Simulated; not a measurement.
# WC, PBE: a self-consistent calculation at fixed positions

Program: an electronic-structure code (development build), plane waves with its own PAW datasets. The cell matches entry 2102295 of the Crystallography Open Database, at 1.018 times its volume per atom.

## Input

Lengths are in Å, energies in eV and positions fractional. Keys for the starting density, mixing and convergence are left out.

```yaml
crystal:
  lattice:
    - [2.9162, 0.0, 0.0]
    - [-1.4581, 2.525505, 0.0]
    - [0.0, 0.0, 2.846172]
  atoms:
    - { symbol: W, position: [0.0, 0.0, 0.0] }
    - { symbol: C, position: [0.66667, 0.33333, 0.5] }
kpoints:
  mp_grid: { grid: [7, 7, 6], shift: [0.0, 0.0, 0.0] }
magnetization:
  spin_polarized: false
scf:
  occupations: { method: fermi_dirac }
  lower_state_search: "off"
hamiltonian:
  pseudopotentials: { kind: paw }
  xc: pbe
basis:
  ecutwfc: 420
```

## Result

- Free energy: -10636.0565 eV per cell, -5318.0282 eV per atom (its zero depends on the PAW datasets)
- Energy extrapolated to zero smearing: -10636.0499 eV per cell
- Valence electrons: 18
- k-points at the start of the run: 32
- Spin: not polarised

Electrons near each atom are the smooth valence density's integral over a sphere (radii in Å: W 1.40, C 1.06). The spheres may overlap, only waves up to 11 Å⁻¹ are summed, and the values aren't ionic charges.

| Atom | Electrons |
|---|---|
| W 1 | 12.95 |
| C 2 | 4.07 |

Long-wave Fourier components of the smooth valence density, as its integral over the cell times exp(-iG·r), in electrons:

| h k l | d, Å | Re | Im |
|---|---|---|---|
| 0 0 1 | 2.846 | 4.63 | 0.00 |
| 1 0 0 | 2.526 | 4.87 | 1.63 |
| 1 -1 0 | 2.526 | 4.87 | -1.63 |
| 0 1 0 | 2.526 | 4.87 | -1.63 |
| 0 1 1 | 1.889 | 3.94 | 0.93 |
| 0 1 -1 | 1.889 | 3.94 | 0.93 |
| 1 0 1 | 1.889 | 3.94 | -0.93 |
| 1 0 -1 | 1.889 | 3.94 | -0.93 |
| 1 -1 1 | 1.889 | 3.94 | 0.93 |
| 1 -1 -1 | 1.889 | 3.94 | 0.93 |
| 2 -1 0 | 1.458 | 2.08 | 0.00 |
| 1 1 0 | 1.458 | 2.08 | 0.00 |
| 1 -2 0 | 1.458 | 2.08 | 0.00 |
| 0 0 2 | 1.423 | 1.89 | 0.00 |

This state isn't known to be the ground state.
